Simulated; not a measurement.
# H8F2Cl2, r2SCAN: a self-consistent calculation at fixed positions

Program: an electronic-structure code (development build), plane waves with its own PAW datasets. The cell is a known structure type with other elements put in, at an estimated volume. It was generated, and needn't be a real material.

## Input

Lengths are in Å, energies in eV and positions fractional. Keys for the starting density, mixing and convergence are left out.

```yaml
crystal:
  lattice:
    - [2.487117, 4.307813, 0.0]
    - [-2.487117, 4.307813, 0.0]
    - [0.0, 0.0, 8.027424]
  atoms:
    - { symbol: H, position: [0.457536, 0.084928, 0.428051] }
    - { symbol: H, position: [0.915072, 0.542464, 0.928051] }
    - { symbol: H, position: [0.457587, 0.457571, 0.428071] }
    - { symbol: H, position: [0.542429, 0.915158, 0.928071] }
    - { symbol: H, position: [0.084842, 0.457571, 0.428071] }
    - { symbol: H, position: [0.542429, 0.542413, 0.928071] }
    - { symbol: H, position: [0.3333, 0.3334, 0.217] }
    - { symbol: H, position: [0.6666, 0.6667, 0.717] }
    - { symbol: F, position: [0.3333, 0.3334, 0.0] }
    - { symbol: F, position: [0.6666, 0.6667, 0.5] }
    - { symbol: Cl, position: [0.3333, 0.3334, 0.3781] }
    - { symbol: Cl, position: [0.6666, 0.6667, 0.8781] }
kpoints:
  mp_grid: { grid: [4, 4, 3], shift: [0.0, 0.0, 0.5] }
magnetization:
  spin_polarized: false
scf:
  occupations: { method: fermi_dirac }
  lower_state_search: "off"
hamiltonian:
  pseudopotentials: { kind: paw }
  xc: r2scan
basis:
  ecutwfc: 500
```

## Result

- Free energy: -3885.6718 eV per cell, -323.8060 eV per atom (its zero depends on the PAW datasets)
- Energy extrapolated to zero smearing: -3885.5184 eV per cell
- Valence electrons: 36
- k-points at the start of the run: 17
- Spin: not polarised

Electrons near each atom are the smooth valence density's integral over a sphere (radii in Å: H 0.66, F 0.96, Cl 1.28). The spheres may overlap, only waves up to 11 Å⁻¹ are summed, and the values aren't ionic charges.

| Atom | Electrons |
|---|---|
| H 1 | 0.98 |
| H 2 | 0.98 |
| H 3 | 0.98 |
| H 4 | 0.98 |
| H 5 | 0.98 |
| H 6 | 0.98 |
| H 7 | 0.78 |
| H 8 | 0.78 |
| F 9 | 6.64 |
| F 10 | 6.64 |
| Cl 11 | 7.47 |
| Cl 12 | 7.47 |

Long-wave Fourier components of the smooth valence density, as its integral over the cell times exp(-iG·r), in electrons:

| h k l | d, Å | Re | Im |
|---|---|---|---|
| 0 1 0 | 4.308 | -13.2 | 0.00 |
| 1 0 0 | 4.308 | -13.2 | 0.00 |
| 1 1 0 | 4.308 | -13.2 | 0.00 |
| 0 0 2 | 4.014 | 14.0 | 11.5 |
| 0 1 1 | 3.796 | -6.88 | -4.20 |
| 0 1 -1 | 3.796 | 6.87 | -4.20 |
| 1 0 1 | 3.796 | -6.87 | -4.20 |
| 1 0 -1 | 3.796 | 6.88 | -4.20 |
| 1 1 1 | 3.796 | 6.88 | 4.20 |
| 1 1 -1 | 3.796 | -6.88 | 4.20 |
| 0 1 2 | 2.937 | -5.89 | -3.96 |
| 0 1 -2 | 2.937 | -5.89 | 3.96 |
| 1 0 2 | 2.937 | -5.89 | -3.96 |
| 1 0 -2 | 2.937 | -5.89 | 3.96 |

This state isn't known to be the ground state.
